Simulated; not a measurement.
# Ni, PBE: a self-consistent calculation at fixed positions

Program: an electronic-structure code (development build), plane waves with its own PAW datasets. The system is an isolated atom, molecule or cluster in a periodic box.

## Input

Lengths are in Å, energies in eV and positions fractional. Keys for the starting density, mixing and convergence are left out.

```yaml
crystal:
  lattice:
    - [11.967661, 0.0, 0.0]
    - [0.0, 10.29332, 0.0]
    - [0.0, 0.0, 10.744395]
  atoms:
    - { symbol: Ni, position: [0.977569, 0.905732, 0.311785] }
kpoints:
  mp_grid: { grid: [1, 1, 1], shift: [0.0, 0.0, 0.0] }
magnetization:
  spin_polarized: false
scf:
  occupations: { method: fermi_dirac }
  lower_state_search: "off"
hamiltonian:
  pseudopotentials: { kind: paw }
  xc: pbe
basis:
  ecutwfc: 420
```

## Result

- Free energy: -5834.6787 eV per cell, -5834.6787 eV per atom (its zero depends on the PAW datasets)
- Energy extrapolated to zero smearing: -5834.4442 eV per cell
- Valence electrons: 18
- k-points at the start of the run: 1
- Spin: not polarised

Electrons near each atom are the smooth valence density's integral over a sphere (radii in Å: Ni 1.38). The spheres may overlap, only waves up to 11 Å⁻¹ are summed, and the values aren't ionic charges.

| Atom | Electrons |
|---|---|
| Ni 1 | 16.81 |

Long-wave Fourier components of the smooth valence density, as its integral over the cell times exp(-iG·r), in electrons:

| h k l | d, Å | Re | Im |
|---|---|---|---|
| 1 0 0 | 11.968 | 17.4 | 2.47 |
| 0 0 1 | 10.744 | -6.62 | -16.2 |
| 0 1 0 | 10.293 | 14.5 | 9.75 |
| 1 0 1 | 7.995 | -4.19 | -16.6 |
| 1 0 -1 | 7.995 | -8.65 | 14.8 |
| 1 1 0 | 7.804 | 12.7 | 11.4 |
| 1 -1 0 | 7.804 | 15.4 | -7.46 |
| 0 1 1 | 7.433 | 3.45 | -16.6 |
| 0 1 -1 | 7.433 | -14.1 | 9.47 |
| 1 1 1 | 6.314 | 5.64 | -15.7 |
| 1 1 -1 | 6.314 | -15.0 | 7.24 |
| 1 -1 1 | 6.314 | -12.4 | -11.1 |
| 1 -1 -1 | 6.314 | 1.05 | 16.6 |
| 2 0 0 | 5.984 | 15.9 | 4.60 |

This state isn't known to be the ground state.
